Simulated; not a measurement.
# Na2Co2O4, LDA with spin-orbit coupling: a self-consistent calculation at fixed positions

Program: an electronic-structure code (development build), plane waves with its own PAW datasets. The cell is a known structure type with other elements put in, at an estimated volume. It was generated, and needn't be a real material.

## Input

Lengths are in Å, energies in eV and positions fractional. Keys for the starting density, mixing and convergence are left out.

```yaml
crystal:
  lattice:
    - [1.410948, 0.81461, 5.208237]
    - [-1.410948, 2.443832, 0.0]
    - [1.410948, 4.073054, -5.208237]
  atoms:
    - { symbol: Na, position: [0.0, 0.0, 0.0] }
    - { symbol: Na, position: [0.5, 0.0, 0.5] }
    - { symbol: Co, position: [0.0, 0.5, 0.5], spin: 3, spin_axis: [0.2087, 0.60247, -0.77038] }
    - { symbol: Co, position: [0.5, 0.5, 0.0], spin: 3, spin_axis: [0.2087, 0.60247, -0.77038] }
    - { symbol: O, position: [0.456, 0.228, 0.772] }
    - { symbol: O, position: [0.956, 0.228, 0.272] }
    - { symbol: O, position: [0.044, 0.772, 0.728] }
    - { symbol: O, position: [0.544, 0.772, 0.228] }
kpoints:
  mp_grid: { grid: [4, 7, 4], shift: [0.0, 0.0, 0.5] }
magnetization:
  noncollinear: true
  spin_orbit: true
scf:
  occupations: { method: fermi_dirac }
hamiltonian:
  pseudopotentials: { kind: paw_fr }
  xc: lda
basis:
  ecutwfc: 420
```

## Result

- Free energy: -15281.5106 eV per cell, -1910.1888 eV per atom (its zero depends on the PAW datasets)
- Energy extrapolated to zero smearing: -15281.5077 eV per cell
- Valence electrons: 76
- k-points at the start of the run: 56
- Spin: spinor wavefunctions, with every site's spin moment under 0.01 μB

Electrons near each atom are the smooth valence density's integral over a sphere (radii in Å: Na 1.40, Co 1.39, O 0.95). The spheres may overlap, only waves up to 11 Å⁻¹ are summed, and the values aren't ionic charges.

| Atom | Electrons |
|---|---|
| Na 1 | 8.67 |
| Na 2 | 8.67 |
| Co 3 | 18.27 |
| Co 4 | 18.27 |
| O 5 | 5.72 |
| O 6 | 5.72 |
| O 7 | 5.72 |
| O 8 | 5.72 |

Long-wave Fourier components of the smooth valence density, as its integral over the cell times exp(-iG·r), in electrons:

| h k l | d, Å | Re | Im |
|---|---|---|---|
| 1 0 -1 | 5.208 | -23.2 | 0.00 |
| 2 0 -2 | 2.604 | 24.6 | 0.00 |
| 0 1 0 | 2.414 | -8.04 | 0.00 |
| 1 0 1 | 2.414 | -8.04 | 0.00 |
| 0 1 2 | 2.414 | -8.04 | 0.00 |
| 1 -1 -1 | 2.332 | 19.4 | 0.00 |
| 0 0 2 | 2.332 | 19.4 | 0.00 |
| 1 1 1 | 2.332 | 19.4 | 0.00 |
| 1 1 -1 | 2.072 | 41.3 | 0.00 |
| 2 0 0 | 2.072 | 41.3 | 0.00 |
| 1 -1 -3 | 2.072 | 41.3 | 0.00 |
| 2 -1 -2 | 1.925 | -1.08 | 0.00 |
| 1 0 -3 | 1.925 | -1.08 | 0.00 |
| 2 1 0 | 1.925 | -1.08 | 0.00 |

This state isn't known to be the ground state.
